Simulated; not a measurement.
# V2, r2SCAN +U with spin-orbit coupling: a self-consistent calculation at fixed positions

Program: an electronic-structure code (development build), plane waves with its own PAW datasets. The cell is strained, with displaced atoms. It was generated, and needn't be a real material.

## Input

Lengths are in Å, energies in eV and positions fractional. Keys for the starting density, mixing and convergence are left out.

```yaml
crystal:
  lattice:
    - [0.139565, 3.1713, 3.180864]
    - [1.524112, -1.466067, 1.540632]
    - [1.588067, 1.567827, -1.502827]
  atoms:
    - { symbol: V, position: [0.962832, 0.056488, 0.006321], spin: 2, spin_axis: [0.03106, 0.7057, 0.70783] }
    - { symbol: V, position: [0.534704, 0.472986, 0.510088], spin: 2, spin_axis: [0.03106, 0.7057, 0.70783] }
kpoints:
  mp_grid: { grid: [4, 7, 7], shift: [0.5, 0.5, 0.0] }
magnetization:
  noncollinear: true
  spin_orbit: true
scf:
  occupations: { method: fermi_dirac }
hamiltonian:
  pseudopotentials: { kind: paw_fr }
  xc: r2scan
  hubbard:
    projectors: all-electron-ortho-atomic
    sites: [{ species: V, l: d, u_eff: 1.41 }]
basis:
  ecutwfc: 500
```

## Result

- Free energy: -5829.1168 eV per cell, -2914.5584 eV per atom (its zero depends on the PAW datasets)
- Energy extrapolated to zero smearing: -5829.0941 eV per cell
- Valence electrons: 26
- k-points at the start of the run: 196 (the crystal's symmetry wasn't imposed)
- Spin: spinor wavefunctions
- Total spin moment of the cell: about (0.0, 0.0, 0.0) μB

Electrons near each atom are the smooth valence density's integral over a sphere (radii in Å: V 1.40). The spheres may overlap, only waves up to 11 Å⁻¹ are summed, and the values aren't ionic charges. The spin moments are the program's own, under a smooth weight round each atom that overlaps its neighbours', so an atom can show some of a neighbour's spin and they needn't add up to the total.

| Atom | Electrons | Spin moment (x, y, z), μB |
|---|---|---|
| V 1 | 12.38 | 0.06, 1.31, 1.32 |
| V 2 | 12.38 | -0.06, -1.32, -1.32 |

Eigenvalues of the Hubbard occupation matrices (spin and orbital together):

- V 1 3d: 0.10 0.14 0.15 0.20 0.20 0.40 0.52 0.68 0.70 0.85
- V 2 3d: 0.10 0.14 0.15 0.20 0.20 0.40 0.52 0.68 0.70 0.85

Long-wave Fourier components of the smooth valence density, as its integral over the cell times exp(-iG·r), in electrons:

| h k l | d, Å | Re | Im |
|---|---|---|---|
| 1 0 0 | 4.485 | -0.04 | 4.74 |
| 0 0 1 | 2.553 | 0.01 | 0.18 |
| 0 1 0 | 2.483 | -0.34 | -3.71 |
| 1 0 1 | 2.267 | 12.7 | -0.56 |
| 2 0 0 | 2.243 | 11.4 | 0.18 |
| 1 1 0 | 2.222 | 12.8 | -1.09 |
| 1 0 -1 | 2.174 | 12.1 | 0.72 |
| 0 1 -1 | 2.148 | 11.9 | -0.49 |
| 1 -1 0 | 2.125 | 10.7 | 1.08 |
| 1 1 -1 | 1.941 | -0.02 | -0.52 |
| 1 -1 1 | 1.934 | -0.26 | 5.26 |
| 2 0 1 | 1.727 | 0.15 | 4.21 |
| 2 1 0 | 1.710 | 0.13 | 1.72 |
| 2 0 -1 | 1.645 | -0.24 | 3.65 |

This state isn't known to be the ground state.
